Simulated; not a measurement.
# F3KMn, r2SCAN +U: a self-consistent calculation at fixed positions

Program: an electronic-structure code (development build), plane waves with its own PAW datasets. The cell is strained, with displaced atoms. It was generated, and needn't be a real material.

## Input

Lengths are in Å, energies in eV and positions fractional. Keys for the starting density, mixing and convergence are left out.

```yaml
crystal:
  lattice:
    - [4.142279, 0.024009, 0.060922]
    - [0.024009, 4.206388, -0.045537]
    - [0.060922, -0.045537, 4.199021]
  atoms:
    - { symbol: F, position: [0.47064, 0.053162, 0.024872] }
    - { symbol: F, position: [0.969904, 0.528777, 0.020174] }
    - { symbol: F, position: [0.006017, 0.930071, 0.515442] }
    - { symbol: K, position: [0.479579, 0.474842, 0.451096] }
    - { symbol: Mn, position: [0.987947, 0.996208, 0.956166] }
kpoints:
  mp_grid: { grid: [4, 4, 4], shift: [0.0, 0.0, 0.5] }
magnetization:
  spin_polarized: true
scf:
  occupations: { method: gaussian, width: 0.0553 }
hamiltonian:
  pseudopotentials: { kind: paw }
  xc: r2scan
  hubbard:
    projectors: all-electron-ortho-atomic
    sites: [{ species: Mn, l: d, u_eff: 1.4 }]
    double_counting: amf
basis:
  ecutwfc: 500
```

## Result

- Free energy: -7881.5317 eV per cell, -1576.3063 eV per atom (its zero depends on the PAW datasets)
- Energy extrapolated to zero smearing: -7881.5317 eV per cell
- Valence electrons: 45
- k-points at the start of the run: 32
- Spin: collinear
- Total spin moment of the cell: about 5.0 μB

Electrons near each atom are the smooth valence density's integral over a sphere (radii in Å: F 0.96, K 1.40, Mn 1.40). The spheres may overlap, only waves up to 11 Å⁻¹ are summed, and the values aren't ionic charges. The spin moments are the program's own, from other spheres that don't overlap.

| Atom | Electrons | Spin moment, μB |
|---|---|---|
| F 1 | 6.76 | 0.07 |
| F 2 | 6.76 | 0.07 |
| F 3 | 6.78 | 0.08 |
| K 4 | 7.84 | 0.00 |
| Mn 5 | 14.43 | 3.92 |

Eigenvalues of the Hubbard occupation matrices (spin up; spin down):

- Mn 5 3d: 0.99 0.99 1.00 1.00 1.00; 0.03 0.04 0.04 0.08 0.09

Long-wave Fourier components of the smooth valence density, as its integral over the cell times exp(-iG·r), in electrons:

| h k l | d, Å | Re | Im |
|---|---|---|---|
| 0 1 0 | 4.205 | 11.1 | 1.03 |
| 0 0 1 | 4.197 | 11.6 | 0.14 |
| 1 0 0 | 4.141 | 11.9 | -0.12 |
| 0 1 -1 | 3.004 | 10.2 | -6.87 |
| 1 0 1 | 2.992 | 8.75 | 6.63 |
| 1 1 0 | 2.968 | 9.11 | 5.38 |
| 0 1 1 | 2.939 | 8.63 | 2.47 |
| 1 -1 0 | 2.933 | 10.1 | -6.85 |
| 1 0 -1 | 2.905 | 9.37 | -3.35 |
| 1 -1 1 | 2.446 | -8.62 | 1.58 |
| 1 1 1 | 2.430 | -8.93 | 1.66 |
| 1 1 -1 | 2.417 | -8.91 | -4.49 |
| 1 -1 -1 | 2.364 | -7.23 | -4.15 |
| 0 2 0 | 2.103 | 21.1 | 0.50 |

This state isn't known to be the ground state.
